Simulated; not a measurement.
# Mn2I2Li2, PBE: a self-consistent calculation at fixed positions

Program: an electronic-structure code (development build), plane waves with its own PAW datasets. The cell is a known structure type with other elements put in, at an estimated volume. It was generated, and needn't be a real material.

## Input

Lengths are in Å, energies in eV and positions fractional. Keys for the starting density, mixing and convergence are left out.

```yaml
crystal:
  lattice:
    - [4.953947, 0.0, 0.0]
    - [0.0, 4.953947, 0.0]
    - [0.0, 0.0, 7.180493]
  atoms:
    - { symbol: Mn, position: [0.0, 0.0, 0.0] }
    - { symbol: Mn, position: [0.5, 0.5, 0.0] }
    - { symbol: I, position: [0.0, 0.5, 0.758] }
    - { symbol: I, position: [0.5, 0.0, 0.242] }
    - { symbol: Li, position: [0.0, 0.0, 0.5] }
    - { symbol: Li, position: [0.5, 0.5, 0.5] }
kpoints:
  mp_grid: { grid: [4, 4, 3], shift: [0.5, 0.5, 0.0] }
magnetization:
  spin_polarized: false
scf:
  occupations: { method: fermi_dirac }
  lower_state_search: "off"
hamiltonian:
  pseudopotentials: { kind: paw }
  xc: pbe
basis:
  ecutwfc: 420
```

## Result

- Free energy: -23226.3313 eV per cell, -3871.0552 eV per atom (its zero depends on the PAW datasets)
- Energy extrapolated to zero smearing: -23226.0276 eV per cell
- Valence electrons: 70
- k-points at the start of the run: 6
- Spin: not polarised

Electrons near each atom are the smooth valence density's integral over a sphere (radii in Å: Mn 1.40, I 1.40, Li 1.40). The spheres may overlap, only waves up to 11 Å⁻¹ are summed, and the values aren't ionic charges.

| Atom | Electrons |
|---|---|
| Mn 1 | 13.89 |
| Mn 2 | 13.89 |
| I 3 | 15.02 |
| I 4 | 15.02 |
| Li 5 | 2.35 |
| Li 6 | 2.35 |

Long-wave Fourier components of the smooth valence density, as its integral over the cell times exp(-iG·r), in electrons:

| h k l | d, Å | Re | Im |
|---|---|---|---|
| 0 0 1 | 7.181 | 24.3 | 0.00 |
| 0 1 1 | 4.078 | 0.00 | -24.8 |
| 0 1 -1 | 4.078 | 0.00 | 24.8 |
| 1 0 1 | 4.078 | 0.00 | 24.8 |
| 1 0 -1 | 4.078 | 0.00 | -24.8 |
| 0 0 2 | 3.590 | 3.63 | 0.00 |
| 1 1 0 | 3.503 | 3.68 | 0.00 |
| 1 -1 0 | 3.503 | 3.68 | 0.00 |
| 1 1 1 | 3.148 | 16.7 | 0.00 |
| 1 1 -1 | 3.148 | 16.7 | 0.00 |
| 1 -1 1 | 3.148 | 16.7 | 0.00 |
| 1 -1 -1 | 3.148 | 16.7 | 0.00 |
| 0 1 2 | 2.907 | 0.00 | -1.81 |
| 0 1 -2 | 2.907 | 0.00 | 1.81 |

This state isn't known to be the ground state.
